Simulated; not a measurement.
# P2, r2SCAN: a self-consistent calculation at fixed positions

Program: an electronic-structure code (development build), plane waves with its own PAW datasets. The system is an isolated atom, molecule or cluster in a periodic box.

## Input

Lengths are in Å, energies in eV and positions fractional. Keys for the starting density, mixing and convergence are left out.

```yaml
crystal:
  lattice:
    - [10.630929, 0.0, 0.0]
    - [0.0, 11.020119, 0.0]
    - [0.0, 0.0, 11.172934]
  atoms:
    - { symbol: P, position: [0.473005037, 0.426447909, 0.428234742], spin: 2.0 }
    - { symbol: P, position: [0.526994963, 0.573552091, 0.571765258] }
kpoints:
  mp_grid: { grid: [1, 1, 1], shift: [0.0, 0.0, 0.0] }
magnetization:
  spin_polarized: true
scf:
  occupations: { method: gaussian, width: 0.1397 }
hamiltonian:
  pseudopotentials: { kind: paw }
  xc: r2scan
basis:
  ecutwfc: 500
```

## Result

- Free energy: -1514.5643 eV per cell, -757.2821 eV per atom (its zero depends on the PAW datasets)
- Energy extrapolated to zero smearing: -1514.5643 eV per cell
- Valence electrons: 10
- k-points at the start of the run: 1
- Spin: collinear
- Total spin moment of the cell: about 0.0 μB

Electrons near each atom are the smooth valence density's integral over a sphere (radii in Å: P 1.39). The spheres may overlap, only waves up to 11 Å⁻¹ are summed, and the values aren't ionic charges. The spin moments are the program's own, from other spheres that don't overlap.

| Atom | Electrons | Spin moment, μB |
|---|---|---|
| P 1 | 3.93 | 0.65 |
| P 2 | 3.93 | -0.65 |

Long-wave Fourier components of the smooth valence density, as its integral over the cell times exp(-iG·r), in electrons:

| h k l | d, Å | Re | Im |
|---|---|---|---|
| 0 0 1 | 11.173 | -8.32 | 0.00 |
| 0 1 0 | 11.020 | -8.26 | 0.00 |
| 1 0 0 | 10.631 | -9.02 | 0.00 |
| 0 1 1 | 7.846 | 5.26 | 0.00 |
| 0 1 -1 | 7.846 | 8.49 | 0.00 |
| 1 0 1 | 7.702 | 6.90 | 0.00 |
| 1 0 -1 | 7.702 | 8.12 | 0.00 |
| 1 1 0 | 7.651 | 6.83 | 0.00 |
| 1 -1 0 | 7.651 | 8.07 | 0.00 |
| 1 1 1 | 6.313 | -3.74 | 0.00 |
| 1 1 -1 | 6.313 | -7.66 | 0.00 |
| 1 -1 1 | 6.313 | -7.68 | 0.00 |
| 1 -1 -1 | 6.313 | -5.76 | 0.00 |
| 0 0 2 | 5.587 | 4.55 | 0.00 |

This state isn't known to be the ground state.
